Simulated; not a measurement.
# F6SnCuNi4Tb2, r2SCAN: a self-consistent calculation at fixed positions

Program: an electronic-structure code (development build), plane waves with its own PAW datasets. The cell is a stack of two films. It was generated, and needn't be a real material.

## Input

Lengths are in Å, energies in eV and positions fractional. Keys for the starting density, mixing and convergence are left out.

```yaml
crystal:
  lattice:
    - [5.259777, -0.012545, -0.036654]
    - [2.476404, -4.472162, -0.021677]
    - [-0.060907, 0.008741, 8.684202]
  atoms:
    - { symbol: F, position: [0.381213, 0.959196, 0.291811] }
    - { symbol: F, position: [0.994724, 0.449895, 0.043006] }
    - { symbol: F, position: [0.269361, 0.592179, 0.483167] }
    - { symbol: F, position: [0.855424, 0.404525, 0.376156] }
    - { symbol: Sn, position: [0.050184, 0.994393, 0.421043] }
    - { symbol: Cu, position: [0.690193, 0.694505, 0.164873] }
    - { symbol: F, position: [0.903511, 0.914487, 0.233842] }
    - { symbol: F, position: [0.484364, 0.509561, 0.102485] }
    - { symbol: Ni, position: [0.294622, 0.057888, 0.902446] }
    - { symbol: Ni, position: [0.276891, 0.551344, 0.895002] }
    - { symbol: Ni, position: [0.131037, 0.889885, 0.676696] }
    - { symbol: Ni, position: [0.813622, 0.047394, 0.892633] }
    - { symbol: Tb, position: [0.454008, 0.219584, 0.623577] }
    - { symbol: Tb, position: [0.800359, 0.55614, 0.726835] }
kpoints:
  mp_grid: { grid: [4, 4, 2], shift: [0.0, 0.5, 0.5] }
magnetization:
  spin_polarized: false
scf:
  occupations: { method: fermi_dirac }
  lower_state_search: standard
hamiltonian:
  pseudopotentials: { kind: paw }
  xc: r2scan
basis:
  ecutwfc: 500
```

## Result

- Free energy: -60810.9763 eV per cell, -4343.6412 eV per atom (its zero depends on the PAW datasets)
- Valence electrons: 185
- Spin: not polarised

Electrons near each atom are the smooth valence density's integral over a sphere (radii in Å: F 0.96, Sn 1.40, Cu 1.40, Ni 1.38, Tb 1.40). The spheres may overlap, only waves up to 11 Å⁻¹ are summed, and the values aren't ionic charges.

| Atom | Electrons |
|---|---|
| F 1 | 6.78 |
| F 2 | 6.73 |
| F 3 | 6.90 |
| F 4 | 6.81 |
| Sn 5 | 13.21 |
| Cu 6 | 19.27 |
| F 7 | 6.79 |
| F 8 | 6.73 |
| Ni 9 | 17.50 |
| Ni 10 | 17.63 |
| Ni 11 | 18.01 |
| Ni 12 | 17.47 |
| Tb 13 | 17.04 |
| Tb 14 | 16.89 |

Long-wave Fourier components of the smooth valence density, as its integral over the cell times exp(-iG·r), in electrons:

| h k l | d, Å | Re | Im |
|---|---|---|---|
| 0 0 1 | 8.684 | 16.0 | 30.1 |
| 1 0 0 | 4.595 | 7.92 | -8.20 |
| 1 1 0 | 4.468 | 8.80 | -4.01 |
| 0 1 0 | 4.466 | 9.68 | 14.4 |
| 0 0 2 | 4.342 | -11.6 | 8.22 |
| 1 0 -1 | 4.081 | -29.3 | 3.76 |
| 1 0 1 | 4.043 | 14.7 | 10.5 |
| 1 1 -1 | 3.994 | 5.95 | -9.79 |
| 0 1 -1 | 3.975 | -22.4 | -1.03 |
| 0 1 1 | 3.969 | 6.35 | 12.2 |
| 1 1 1 | 3.953 | -31.4 | 10.3 |
| 1 0 -2 | 3.174 | -19.6 | -39.6 |
| 1 0 2 | 3.138 | 16.7 | -6.60 |
| 1 1 -2 | 3.134 | 14.9 | 0.82 |

This state isn't known to be the ground state.
